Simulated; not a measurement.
# Ca4Zn2Hg4, r2SCAN: a self-consistent calculation at fixed positions

Program: an electronic-structure code (development build), plane waves with its own PAW datasets. The cell is a known structure type with other elements put in, at an estimated volume. It was generated, and needn't be a real material.

## Input

Lengths are in Å, energies in eV and positions fractional. Keys for the starting density, mixing and convergence are left out.

```yaml
crystal:
  lattice:
    - [4.2103, 0.0, 0.0]
    - [2.10515, -8.024633, 0.0]
    - [0.0, 0.0, -7.35777]
  atoms:
    - { symbol: Ca, position: [0.70535, 0.5893, 0.53265] }
    - { symbol: Ca, position: [0.29465, 0.4107, 0.03265] }
    - { symbol: Ca, position: [0.53542, 0.92916, 0.20223] }
    - { symbol: Ca, position: [0.46458, 0.07084, 0.70223] }
    - { symbol: Zn, position: [0.90593, 0.18814, 0.35003] }
    - { symbol: Zn, position: [0.09407, 0.81186, 0.85003] }
    - { symbol: Hg, position: [0.93936, 0.12128, 0.9999] }
    - { symbol: Hg, position: [0.06064, 0.87872, 0.4999] }
    - { symbol: Hg, position: [0.66727, 0.66546, 0.9285] }
    - { symbol: Hg, position: [0.33273, 0.33454, 0.4285] }
kpoints:
  mp_grid: { grid: [5, 3, 3], shift: [0.0, 0.0, 0.5] }
magnetization:
  spin_polarized: false
scf:
  occupations: { method: fermi_dirac }
  lower_state_search: "off"
hamiltonian:
  pseudopotentials: { kind: paw }
  xc: r2scan
basis:
  ecutwfc: 500
```

## Result

- Free energy: -69252.2353 eV per cell, -6925.2235 eV per atom (its zero depends on the PAW datasets)
- Energy extrapolated to zero smearing: -69252.1508 eV per cell
- Valence electrons: 144
- k-points at the start of the run: 16
- Spin: not polarised

Electrons near each atom are the smooth valence density's integral over a sphere (radii in Å: Ca 1.40, Zn 1.40, Hg 1.40). The spheres may overlap, only waves up to 11 Å⁻¹ are summed, and the values aren't ionic charges.

| Atom | Electrons |
|---|---|
| Ca 1 | 8.40 |
| Ca 2 | 8.40 |
| Ca 3 | 8.48 |
| Ca 4 | 8.48 |
| Zn 5 | 11.50 |
| Zn 6 | 11.50 |
| Hg 7 | 18.78 |
| Hg 8 | 18.78 |
| Hg 9 | 18.83 |
| Hg 10 | 18.83 |

Long-wave Fourier components of the smooth valence density, as its integral over the cell times exp(-iG·r), in electrons:

| h k l | d, Å | Re | Im |
|---|---|---|---|
| 0 1 0 | 8.025 | 17.7 | 0.00 |
| 0 1 1 | 5.423 | -23.9 | 8.23 |
| 0 1 -1 | 5.423 | 23.9 | 8.23 |
| 1 0 0 | 4.072 | 12.1 | 0.00 |
| 1 1 0 | 4.072 | 12.1 | 0.00 |
| 0 2 0 | 4.012 | -12.6 | 0.00 |
| 0 0 2 | 3.679 | 42.5 | 28.0 |
| 1 0 1 | 3.563 | -2.27 | 15.6 |
| 1 0 -1 | 3.563 | 2.27 | 15.6 |
| 1 1 1 | 3.563 | 2.27 | -15.6 |
| 1 1 -1 | 3.563 | -2.27 | -15.6 |
| 0 2 1 | 3.523 | 11.9 | -28.9 |
| 0 2 -1 | 3.523 | -11.9 | -28.9 |
| 0 1 2 | 3.344 | -9.44 | -6.37 |

This state isn't known to be the ground state.
